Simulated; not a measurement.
# Sr2O6NH3Cl, PBE: a self-consistent calculation at fixed positions

Program: an electronic-structure code (development build), plane waves with its own PAW datasets. The cell is a crystal's, with a point defect. It was generated, and needn't be a real material.

## Input

Lengths are in Å, energies in eV and positions fractional. Keys for the starting density, mixing and convergence are left out.

```yaml
crystal:
  lattice:
    - [3.632968, 6.245529, 0.019349]
    - [-3.516069, 6.178037, 0.032529]
    - [-0.007102, 0.01614, 3.843431]
  atoms:
    - { symbol: Sr, position: [0.670788, 0.665933, 0.995996] }
    - { symbol: Sr, position: [0.333975, 0.333942, 0.003363] }
    - { symbol: O, position: [0.00175, 0.183385, 0.995138] }
    - { symbol: O, position: [0.192433, 0.814215, 0.006968] }
    - { symbol: O, position: [0.808665, 0.998959, 0.005645] }
    - { symbol: "N", position: [0.996474, 0.006524, 0.000383] }
    - { symbol: O, position: [0.449706, 0.002431, 0.502613] }
    - { symbol: O, position: [0.001036, 0.550811, 0.503079] }
    - { symbol: O, position: [0.545584, 0.44713, 0.498802] }
    - { symbol: H, position: [0.301753, 0.004579, 0.504045] }
    - { symbol: H, position: [0.00521, 0.691503, 0.504831] }
    - { symbol: H, position: [0.69502, 0.305491, 0.498595] }
    - { symbol: Cl, position: [0.029451, 0.151229, 0.48597] }
kpoints:
  mp_grid: { grid: [3, 3, 5], shift: [0.0, 0.0, 0.5] }
magnetization:
  spin_polarized: false
scf:
  occupations: { method: gaussian, width: 0.0861 }
  lower_state_search: "off"
hamiltonian:
  pseudopotentials: { kind: paw }
  xc: pbe
total_charge: -1
basis:
  ecutwfc: 420
```

## Result

- Free energy: -11995.6035 eV per cell, -922.7387 eV per atom (its zero depends on the PAW datasets)
- Energy extrapolated to zero smearing: -11995.6035 eV per cell
- Valence electrons: 72
- k-points at the start of the run: 23
- Spin: not polarised

Electrons near each atom are the smooth valence density's integral over a sphere (radii in Å: Sr 1.40, O 0.95, N 1.02, H 0.66, Cl 1.28). The spheres may overlap, only waves up to 11 Å⁻¹ are summed, and the values aren't ionic charges.

| Atom | Electrons |
|---|---|
| Sr 1 | 7.94 |
| Sr 2 | 7.95 |
| O 3 | 6.04 |
| O 4 | 5.76 |
| O 5 | 5.75 |
| N 6 | 6.06 |
| O 7 | 5.73 |
| O 8 | 5.75 |
| O 9 | 5.73 |
| H 10 | 0.92 |
| H 11 | 0.95 |
| H 12 | 0.91 |
| Cl 13 | 6.68 |

Long-wave Fourier components of the smooth valence density, as its integral over the cell times exp(-iG·r), in electrons:

| h k l | d, Å | Re | Im |
|---|---|---|---|
| 1 0 0 | 6.247 | 7.17 | -1.22 |
| 1 1 0 | 6.211 | 3.92 | -4.98 |
| 0 1 0 | 6.146 | 5.26 | -5.01 |
| 0 0 1 | 3.843 | 8.13 | -0.45 |
| 2 1 0 | 3.612 | 8.93 | -3.07 |
| 1 -1 0 | 3.574 | 11.4 | 0.93 |
| 1 2 0 | 3.554 | 6.50 | -6.33 |
| 1 1 1 | 3.281 | 8.90 | 2.74 |
| 1 0 1 | 3.275 | 6.21 | 0.72 |
| 1 0 -1 | 3.272 | 6.71 | 1.26 |
| 0 1 1 | 3.269 | 8.05 | 3.08 |
| 1 1 -1 | 3.256 | 8.55 | 3.88 |
| 0 1 -1 | 3.248 | 8.47 | 3.79 |
| 2 0 0 | 3.123 | 11.1 | -0.97 |

This state isn't known to be the ground state.
